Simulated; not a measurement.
# Hf2Zn, LDA with spin-orbit coupling: a self-consistent calculation at fixed positions

Program: an electronic-structure code (development build), plane waves with its own PAW datasets. The cell is a known structure type with other elements put in, then strained and with its atoms displaced. It was generated, and needn't be a real material.

## Input

Lengths are in Å, energies in eV and positions fractional. Keys for the starting density, mixing and convergence are left out.

```yaml
crystal:
  lattice:
    - [-0.049965, 3.156944, -0.008787]
    - [3.158303, -0.049965, 0.051813]
    - [1.46111, 1.569272, -5.851944]
  atoms:
    - { symbol: Hf, position: [0.334447, 0.348263, 0.321487] }
    - { symbol: Hf, position: [0.667662, 0.652439, 0.689572] }
    - { symbol: Zn, position: [0.991725, 0.992775, 0.0115] }
kpoints:
  mp_grid: { grid: [6, 6, 3], shift: [0.0, 0.0, 0.0] }
magnetization:
  noncollinear: true
  spin_orbit: true
scf:
  occupations: { method: fermi_dirac }
hamiltonian:
  pseudopotentials: { kind: paw_fr }
  xc: lda
basis:
  ecutwfc: 420
```

## Result

- Free energy: -34236.1221 eV per cell, -11412.0407 eV per atom (its zero depends on the PAW datasets)
- Energy extrapolated to zero smearing: -34236.0826 eV per cell
- Valence electrons: 64
- k-points at the start of the run: 56
- Spin: spinor wavefunctions, with every site's spin moment under 0.01 μB

Electrons near each atom are the smooth valence density's integral over a sphere (radii in Å: Hf 1.40, Zn 1.40). The spheres may overlap, only waves up to 11 Å⁻¹ are summed, and the values aren't ionic charges.

| Atom | Electrons |
|---|---|
| Hf 1 | 24.00 |
| Hf 2 | 23.99 |
| Zn 3 | 11.48 |

Long-wave Fourier components of the smooth valence density, as its integral over the cell times exp(-iG·r), in electrons:

| h k l | d, Å | Re | Im |
|---|---|---|---|
| 0 0 1 | 5.871 | -7.83 | -0.14 |
| 0 1 0 | 3.073 | -11.8 | 0.43 |
| 1 0 1 | 3.051 | -12.2 | 0.69 |
| 1 0 0 | 3.044 | -8.99 | 0.56 |
| 0 1 1 | 3.023 | -9.45 | 0.44 |
| 0 0 2 | 2.936 | -14.7 | 0.39 |
| 0 1 -1 | 2.496 | 37.0 | 1.85 |
| 1 0 2 | 2.462 | 36.5 | -2.90 |
| 1 0 -1 | 2.451 | 36.9 | 1.75 |
| 0 1 2 | 2.419 | 36.4 | -2.81 |
| 1 -1 0 | 2.268 | 34.6 | -0.07 |
| 1 1 1 | 2.197 | 33.6 | -1.00 |
| 1 -1 1 | 2.134 | -1.59 | -0.11 |
| 1 -1 -1 | 2.097 | -5.78 | 0.14 |

This state isn't known to be the ground state.
